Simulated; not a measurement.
# TmP2AgMn, r2SCAN +U: a self-consistent calculation at fixed positions

Program: an electronic-structure code (development build), plane waves with its own PAW datasets. The cell is a crystal's, with a point defect. It was generated, and needn't be a real material.

## Input

Lengths are in Å, energies in eV and positions fractional. Keys for the starting density, mixing and convergence are left out.

```yaml
crystal:
  lattice:
    - [2.072747, 3.518656, 0.08664]
    - [-1.982532, 3.466571, 0.091871]
    - [-0.00888, 0.174982, 6.784156]
  atoms:
    - { symbol: Tm, position: [0.008115, 0.968802, 0.030222] }
    - { symbol: P, position: [0.333054, 0.397368, 0.300205] }
    - { symbol: P, position: [0.636704, 0.687288, 0.720875] }
    - { symbol: Ag, position: [0.268481, 0.374418, 0.661774] }
    - { symbol: Mn, position: [0.656556, 0.675287, 0.336031] }
kpoints:
  mp_grid: { grid: [5, 5, 3], shift: [0.5, 0.0, 0.0] }
magnetization:
  spin_polarized: false
scf:
  occupations: { method: fermi_dirac }
hamiltonian:
  pseudopotentials: { kind: paw }
  xc: r2scan
  hubbard:
    projectors: all-electron-ortho-atomic
    sites:
      - { species: Mn, l: d, u_eff: 4.34 }
      - { species: Tm, l: f, u_eff: 2.82 }
basis:
  ecutwfc: 500
```

## Result

- Free energy: -25944.7694 eV per cell, -5188.9539 eV per atom (its zero depends on the PAW datasets)
- Energy extrapolated to zero smearing: -25944.6948 eV per cell
- Valence electrons: 67
- k-points at the start of the run: 38
- Spin: not polarised

Electrons near each atom are the smooth valence density's integral over a sphere (radii in Å: Tm 1.40, P 1.39, Ag 1.40, Mn 1.40). The spheres may overlap, only waves up to 11 Å⁻¹ are summed, and the values aren't ionic charges.

| Atom | Electrons |
|---|---|
| Tm 1 | 20.80 |
| P 2 | 4.98 |
| P 3 | 4.80 |
| Ag 4 | 18.46 |
| Mn 5 | 14.63 |

Eigenvalues of the Hubbard occupation matrices (for one spin):

- Tm 1 4f: 0.31 1.00 1.00 1.00 1.00 1.00 1.00
- Mn 5 3d: 0.12 0.15 0.76 0.92 0.94

Long-wave Fourier components of the smooth valence density, as its integral over the cell times exp(-iG·r), in electrons:

| h k l | d, Å | Re | Im |
|---|---|---|---|
| 0 0 1 | 6.777 | 2.28 | -0.90 |
| 1 0 0 | 3.545 | 6.37 | -5.58 |
| 1 1 0 | 3.488 | 1.31 | 3.74 |
| 0 1 0 | 3.467 | -1.01 | 4.37 |
| 0 0 2 | 3.389 | 0.08 | -8.21 |
| 1 0 1 | 3.172 | 35.7 | 2.18 |
| 1 1 1 | 3.168 | 10.4 | -4.70 |
| 0 1 1 | 3.123 | 37.1 | -2.69 |
| 1 0 -1 | 3.112 | 4.73 | 1.21 |
| 0 1 -1 | 3.051 | 9.35 | 8.83 |
| 1 1 -1 | 3.039 | 34.9 | 7.26 |
| 1 1 2 | 2.495 | 32.9 | -1.16 |
| 1 0 2 | 2.478 | 1.32 | -8.08 |
| 0 1 2 | 2.459 | 6.81 | -0.64 |

This state isn't known to be the ground state.
